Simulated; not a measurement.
# Te2Ni2Lu7, r2SCAN: a self-consistent calculation at fixed positions

Program: an electronic-structure code (development build), plane waves with its own PAW datasets. The cell is a slab in vacuum. It was generated, and needn't be a real material.

## Input

Lengths are in Å, energies in eV and positions fractional. Keys for the starting density, mixing and convergence are left out.

```yaml
crystal:
  lattice:
    - [9.469195, 0.0, 0.0]
    - [0.766426, -3.584792, 0.0]
    - [0.0, 0.0, 20.360811]
  atoms:
    - { symbol: Te, position: [0.036997, 0.11084, 0.298331] }
    - { symbol: Ni, position: [0.535766, 0.875206, 0.285166] }
    - { symbol: Ni, position: [0.829617, 0.295551, 0.104772] }
    - { symbol: Te, position: [0.34107, 0.514312, 0.073183] }
    - { symbol: Lu, position: [0.853804, 0.720855, 0.199229] }
    - { symbol: Lu, position: [0.287641, 0.503739, 0.314957] }
    - { symbol: Lu, position: [0.203458, 0.097331, 0.164692] }
    - { symbol: Lu, position: [0.638772, 0.881981, 0.056129] }
    - { symbol: Lu, position: [0.708869, 0.313521, 0.337485] }
    - { symbol: Lu, position: [0.003993, 0.739973, 0.040729] }
    - { symbol: Lu, position: [0.556808, 0.449826, 0.190081] }
kpoints:
  mp_grid: { grid: [2, 5, 1], shift: [0.0, 0.5, 0.0] }
magnetization:
  spin_polarized: false
scf:
  occupations: { method: methfessel_paxton, width: 0.0167 }
  lower_state_search: "off"
hamiltonian:
  pseudopotentials: { kind: paw }
  xc: r2scan
basis:
  ecutwfc: 500
```

## Result

- Free energy: -128888.9925 eV per cell, -11717.1811 eV per atom (its zero depends on the PAW datasets)
- Energy extrapolated to zero smearing: -128888.9923 eV per cell
- Valence electrons: 243
- k-points at the start of the run: 6
- Spin: not polarised

Electrons near each atom are the smooth valence density's integral over a sphere (radii in Å: Te 1.40, Ni 1.38, Lu 1.40). The spheres may overlap, only waves up to 11 Å⁻¹ are summed, and the values aren't ionic charges.

| Atom | Electrons |
|---|---|
| Te 1 | 14.30 |
| Ni 2 | 17.69 |
| Ni 3 | 17.78 |
| Te 4 | 14.28 |
| Lu 5 | 22.90 |
| Lu 6 | 22.76 |
| Lu 7 | 22.83 |
| Lu 8 | 22.81 |
| Lu 9 | 22.84 |
| Lu 10 | 22.78 |
| Lu 11 | 22.96 |

Long-wave Fourier components of the smooth valence density, as the integral over the cell of the density times exp(-iG·r), in electrons:

| h k l | d, Å | Re | Im |
|---|---|---|---|
| 0 0 1 | 20.361 | 73.5 | -177 |
| 0 0 2 | 10.180 | -51.3 | -53.2 |
| 1 0 0 | 9.260 | -6.46 | 25.1 |
| 1 0 1 | 8.429 | 27.4 | 23.9 |
| 1 0 -1 | 8.429 | -2.27 | 0.18 |
| 1 0 2 | 6.850 | 27.3 | -7.45 |
| 1 0 -2 | 6.850 | 7.56 | 15.0 |
| 0 0 3 | 6.787 | 27.2 | -15.1 |
| 1 0 3 | 5.474 | 5.93 | -9.88 |
| 1 0 -3 | 5.474 | -14.6 | 11.2 |
| 0 0 4 | 5.090 | -6.20 | -63.7 |
| 2 0 0 | 4.630 | -14.7 | -14.8 |
| 2 0 1 | 4.515 | 0.34 | 17.6 |
| 2 0 -1 | 4.515 | 19.9 | -15.3 |

This state isn't known to be the ground state. Spin polarisation was switched off, and a magnetic state may lie much lower.
